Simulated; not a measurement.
# Ti2Na2O6Si2, r2SCAN: a self-consistent calculation at fixed positions

Program: an electronic-structure code (development build), plane waves with its own PAW datasets. The cell is a known structure type with other elements put in, at an estimated volume. It was generated, and needn't be a real material.

## Input

Lengths are in Å, energies in eV and positions fractional. Keys for the starting density, mixing and convergence are left out.

```yaml
crystal:
  lattice:
    - [5.22867471, 0.0, 0.0]
    - [2.61433736, -4.58953846, 0.0]
    - [0.97113136, 0.0, -5.68362852]
  atoms:
    - { symbol: Ti, position: [0.0, 0.0, 0.0] }
    - { symbol: Ti, position: [0.0, 0.0, 0.5] }
    - { symbol: Na, position: [0.336, 0.328, 0.75] }
    - { symbol: Na, position: [0.664, 0.672, 0.25] }
    - { symbol: O, position: [0.81533, 0.82252, 0.79396] }
    - { symbol: O, position: [0.36215, 0.82252, 0.70604] }
    - { symbol: O, position: [0.18467, 0.17748, 0.20604] }
    - { symbol: O, position: [0.63785, 0.17748, 0.29396] }
    - { symbol: O, position: [0.8206, 0.3588, 0.75] }
    - { symbol: O, position: [0.1794, 0.6412, 0.25] }
    - { symbol: Si, position: [0.6698, 0.6604, 0.75] }
    - { symbol: Si, position: [0.3302, 0.3396, 0.25] }
kpoints:
  mp_grid: { grid: [4, 4, 3], shift: [0.0, 0.0, 0.0] }
magnetization:
  spin_polarized: false
scf:
  occupations: { method: fermi_dirac }
  lower_state_search: "off"
hamiltonian:
  pseudopotentials: { kind: paw }
  xc: r2scan
basis:
  ecutwfc: 500
```

## Result

- Free energy: -12677.3326 eV per cell, -1056.4444 eV per atom (its zero depends on the PAW datasets)
- Energy extrapolated to zero smearing: -12677.1582 eV per cell
- Valence electrons: 86
- k-points at the start of the run: 17
- Spin: not polarised

Electrons near each atom are the smooth valence density's integral over a sphere (radii in Å: Ti 1.40, Na 1.40, O 0.95, Si 1.40). The spheres may overlap, only waves up to 11 Å⁻¹ are summed, and the values aren't ionic charges.

| Atom | Electrons |
|---|---|
| Ti 1 | 11.07 |
| Ti 2 | 11.07 |
| Na 3 | 8.38 |
| Na 4 | 8.38 |
| O 5 | 6.01 |
| O 6 | 6.01 |
| O 7 | 6.01 |
| O 8 | 6.01 |
| O 9 | 6.07 |
| O 10 | 6.07 |
| Si 11 | 9.42 |
| Si 12 | 9.42 |

Long-wave Fourier components of the smooth valence density, as its integral over the cell times exp(-iG·r), in electrons:

| h k l | d, Å | Re | Im |
|---|---|---|---|
| 0 1 0 | 4.590 | 11.8 | 0.00 |
| 1 0 0 | 4.494 | 10.6 | 0.00 |
| 1 1 0 | 4.494 | 10.6 | 0.00 |
| 1 0 1 | 3.808 | 1.55 | 0.00 |
| 1 1 1 | 3.808 | -1.55 | 0.00 |
| 0 1 1 | 3.571 | 0.57 | 0.00 |
| 0 1 -1 | 3.571 | -0.57 | 0.00 |
| 1 0 -1 | 3.297 | 3.08 | 0.00 |
| 1 1 -1 | 3.297 | -3.08 | 0.00 |
| 0 0 2 | 2.842 | -24.3 | 0.00 |
| 1 2 0 | 2.631 | 19.1 | 0.00 |
| 1 -1 0 | 2.631 | 19.1 | 0.00 |
| 1 0 2 | 2.579 | 10.9 | 0.00 |
| 1 1 2 | 2.579 | 10.9 | 0.00 |

This state isn't known to be the ground state.
